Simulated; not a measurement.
# S8Zn2In4, r2SCAN: a self-consistent calculation at fixed positions

Program: an electronic-structure code (development build), plane waves with its own PAW datasets. The cell is a known structure type with other elements put in, at an estimated volume, with no exact symmetry. It was generated, and needn't be a real material.

## Input

Lengths are in Å, energies in eV and positions fractional. Keys for the starting density, mixing and convergence are left out.

```yaml
crystal:
  lattice:
    - [-0.0948517, 5.36646616, 5.28207377]
    - [5.28549183, -0.03947728, 5.22669936]
    - [5.35290257, 5.37850248, -0.10688701]
  atoms:
    - { symbol: S, position: [0.393635, 0.36283, 0.391753] }
    - { symbol: S, position: [0.413767, 0.855447, 0.873315] }
    - { symbol: S, position: [0.38048, 0.397824, 0.833394] }
    - { symbol: S, position: [0.870551, 0.389716, 0.851347] }
    - { symbol: S, position: [0.834843, 0.394975, 0.381406] }
    - { symbol: S, position: [0.858118, 0.875971, 0.864591] }
    - { symbol: S, position: [0.346889, 0.826254, 0.415162] }
    - { symbol: S, position: [0.872013, 0.85476, 0.419302] }
    - { symbol: Zn, position: [0.497321, 0.520992, 0.449402] }
    - { symbol: Zn, position: [0.762366, 0.72457, 0.745684] }
    - { symbol: In, position: [0.11771, 0.135846, 0.106266] }
    - { symbol: In, position: [0.643283, 0.118851, 0.083375] }
    - { symbol: In, position: [0.062492, 0.141198, 0.651732] }
    - { symbol: In, position: [0.151595, 0.576676, 0.133962] }
kpoints:
  mp_grid: { grid: [3, 3, 3], shift: [0.5, 0.5, 0.5] }
magnetization:
  spin_polarized: false
scf:
  occupations: { method: fermi_dirac }
  lower_state_search: "off"
hamiltonian:
  pseudopotentials: { kind: paw }
  xc: r2scan
basis:
  ecutwfc: 500
```

## Result

- Free energy: -36349.5150 eV per cell, -2596.3939 eV per atom (its zero depends on the PAW datasets)
- Energy extrapolated to zero smearing: -36349.4976 eV per cell
- Valence electrons: 124
- k-points at the start of the run: 14
- Spin: not polarised

Electrons near each atom are the smooth valence density's integral over a sphere (radii in Å: S 1.32, Zn 1.40, In 1.40). The spheres may overlap, only waves up to 11 Å⁻¹ are summed, and the values aren't ionic charges.

| Atom | Electrons |
|---|---|
| S 1 | 5.50 |
| S 2 | 5.31 |
| S 3 | 5.28 |
| S 4 | 5.58 |
| S 5 | 5.41 |
| S 6 | 5.42 |
| S 7 | 5.52 |
| S 8 | 5.40 |
| Zn 9 | 12.50 |
| Zn 10 | 12.20 |
| In 11 | 11.16 |
| In 12 | 11.24 |
| In 13 | 11.32 |
| In 14 | 11.19 |

Long-wave Fourier components of the smooth valence density, as the integral over the cell of the density times exp(-iG·r), in electrons:

| h k l | d, Å | Re | Im |
|---|---|---|---|
| 0 0 1 | 6.256 | 4.54 | -0.11 |
| 1 0 0 | 6.237 | 5.66 | 0.68 |
| 0 1 0 | 6.150 | -2.78 | -4.19 |
| 1 1 1 | 6.090 | 0.78 | 1.60 |
| 1 0 1 | 5.392 | -5.55 | 4.11 |
| 0 1 1 | 5.365 | 4.22 | -0.27 |
| 1 1 0 | 5.306 | 3.87 | -1.24 |
| 1 0 -1 | 3.831 | 20.2 | -5.88 |
| 1 -1 0 | 3.813 | 18.4 | 9.63 |
| 0 1 -1 | 3.800 | 18.8 | -10.9 |
| 1 1 2 | 3.793 | 17.1 | 9.44 |
| 2 1 1 | 3.764 | 17.4 | 5.71 |
| 1 2 1 | 3.716 | 18.9 | -0.69 |
| 1 -1 -1 | 3.263 | -19.6 | -13.4 |

This state isn't known to be the ground state.
